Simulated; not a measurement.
# O2Ho2Se, PBE: a self-consistent calculation at fixed positions

Program: an electronic-structure code (development build), plane waves with its own PAW datasets. The cell matches entry 2310836 of the Crystallography Open Database, at 0.997 times its volume per atom.

## Input

Lengths are in Å, energies in eV and positions fractional. Keys for the starting density, mixing and convergence are left out.

```yaml
crystal:
  lattice:
    - [3.803106, 0.0, 0.0]
    - [-1.901553, 3.293588, 0.0]
    - [0.0, 0.0, 6.759079]
  atoms:
    - { symbol: O, position: [0.3333, 0.6667, 0.62] }
    - { symbol: O, position: [0.6667, 0.3333, 0.38] }
    - { symbol: Ho, position: [0.3333, 0.6667, 0.29] }
    - { symbol: Ho, position: [0.6667, 0.3333, 0.71] }
    - { symbol: Se, position: [0.0, 0.0, 0.0] }
kpoints:
  mp_grid: { grid: [6, 6, 3], shift: [0.0, 0.0, 0.5] }
magnetization:
  spin_polarized: false
scf:
  occupations: { method: fermi_dirac }
  lower_state_search: "off"
hamiltonian:
  pseudopotentials: { kind: paw }
  xc: pbe
basis:
  ecutwfc: 420
```

## Result

- Free energy: -29246.4928 eV per cell, -5849.2986 eV per atom (its zero depends on the PAW datasets)
- Energy extrapolated to zero smearing: -29245.8754 eV per cell
- Valence electrons: 70
- k-points at the start of the run: 34
- Spin: not polarised

Electrons near each atom are the smooth valence density's integral over a sphere (radii in Å: O 0.95, Ho 1.40, Se 1.40). The spheres may overlap, only waves up to 11 Å⁻¹ are summed, and the values aren't ionic charges.

| Atom | Electrons |
|---|---|
| O 1 | 5.69 |
| O 2 | 5.69 |
| Ho 3 | 19.06 |
| Ho 4 | 19.06 |
| Se 5 | 15.15 |

Long-wave Fourier components of the smooth valence density, as its integral over the cell times exp(-iG·r), in electrons:

| h k l | d, Å | Re | Im |
|---|---|---|---|
| 0 0 1 | 6.759 | -2.96 | 0.00 |
| 0 0 2 | 3.380 | -13.2 | 0.00 |
| 0 1 0 | 3.294 | -7.65 | 0.00 |
| 1 0 0 | 3.294 | -7.65 | 0.00 |
| 1 -1 0 | 3.294 | -7.67 | 0.00 |
| 0 1 1 | 2.961 | 34.7 | 0.00 |
| 0 1 -1 | 2.961 | 0.30 | 0.00 |
| 1 0 1 | 2.961 | 0.30 | 0.00 |
| 1 0 -1 | 2.961 | 34.7 | 0.00 |
| 1 -1 1 | 2.961 | 34.7 | 0.00 |
| 1 -1 -1 | 2.961 | 0.31 | 0.00 |
| 0 1 2 | 2.359 | 15.7 | 0.00 |
| 0 1 -2 | 2.359 | 21.5 | 0.00 |
| 1 0 2 | 2.359 | 21.5 | 0.00 |

This state isn't known to be the ground state.
